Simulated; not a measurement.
# W, r2SCAN: a self-consistent calculation at fixed positions

Program: an electronic-structure code (development build), plane waves with its own PAW datasets. The system is an isolated atom, molecule or cluster in a periodic box.

## Input

Lengths are in Å, energies in eV and positions fractional. Keys for the starting density, mixing and convergence are left out.

```yaml
crystal:
  lattice:
    - [8.384391, 0.0, 0.0]
    - [0.0, 8.384391, 0.0]
    - [0.0, 0.0, 8.384391]
  atoms:
    - { symbol: W, position: [0.5, 0.5, 0.5], spin: 1.74 }
kpoints:
  mp_grid: { grid: [1, 1, 1], shift: [0.0, 0.0, 0.0] }
magnetization:
  spin_polarized: true
scf:
  occupations: { method: fermi_dirac }
  lower_state_search: "off"
hamiltonian:
  pseudopotentials: { kind: paw }
  xc: r2scan
basis:
  ecutwfc: 500
```

## Result

- Free energy: -10389.3498 eV per cell, -10389.3498 eV per atom (its zero depends on the PAW datasets)
- Valence electrons: 14
- Spin: collinear
- Total spin moment of the cell: about 6.0 μB

Electrons near each atom are the smooth valence density's integral over a sphere (radii in Å: W 1.40). The spheres may overlap, only waves up to 11 Å⁻¹ are summed, and the values aren't ionic charges. The spin moments are the program's own, from other spheres that don't overlap.

| Atom | Electrons | Spin moment, μB |
|---|---|---|
| W 1 | 12.09 | 5.99 |

Long-wave Fourier components of the smooth valence density, as its integral over the cell times exp(-iG·r), in electrons:

| h k l | d, Å | Re | Im |
|---|---|---|---|
| 0 0 1 | 8.384 | -12.7 | 0.00 |
| 0 1 0 | 8.384 | -12.7 | 0.00 |
| 1 0 0 | 8.384 | -12.7 | 0.00 |
| 0 1 1 | 5.929 | 11.6 | 0.00 |
| 0 1 -1 | 5.929 | 11.6 | 0.00 |
| 1 0 1 | 5.929 | 11.6 | 0.00 |
| 1 0 -1 | 5.929 | 11.6 | 0.00 |
| 1 1 0 | 5.929 | 11.6 | 0.00 |
| 1 -1 0 | 5.929 | 11.6 | 0.00 |
| 1 1 1 | 4.841 | -10.7 | 0.00 |
| 1 1 -1 | 4.841 | -10.7 | 0.00 |
| 1 -1 1 | 4.841 | -10.7 | 0.00 |
| 1 -1 -1 | 4.841 | -10.7 | 0.00 |
| 0 0 2 | 4.192 | 9.89 | 0.00 |

This state isn't known to be the ground state.
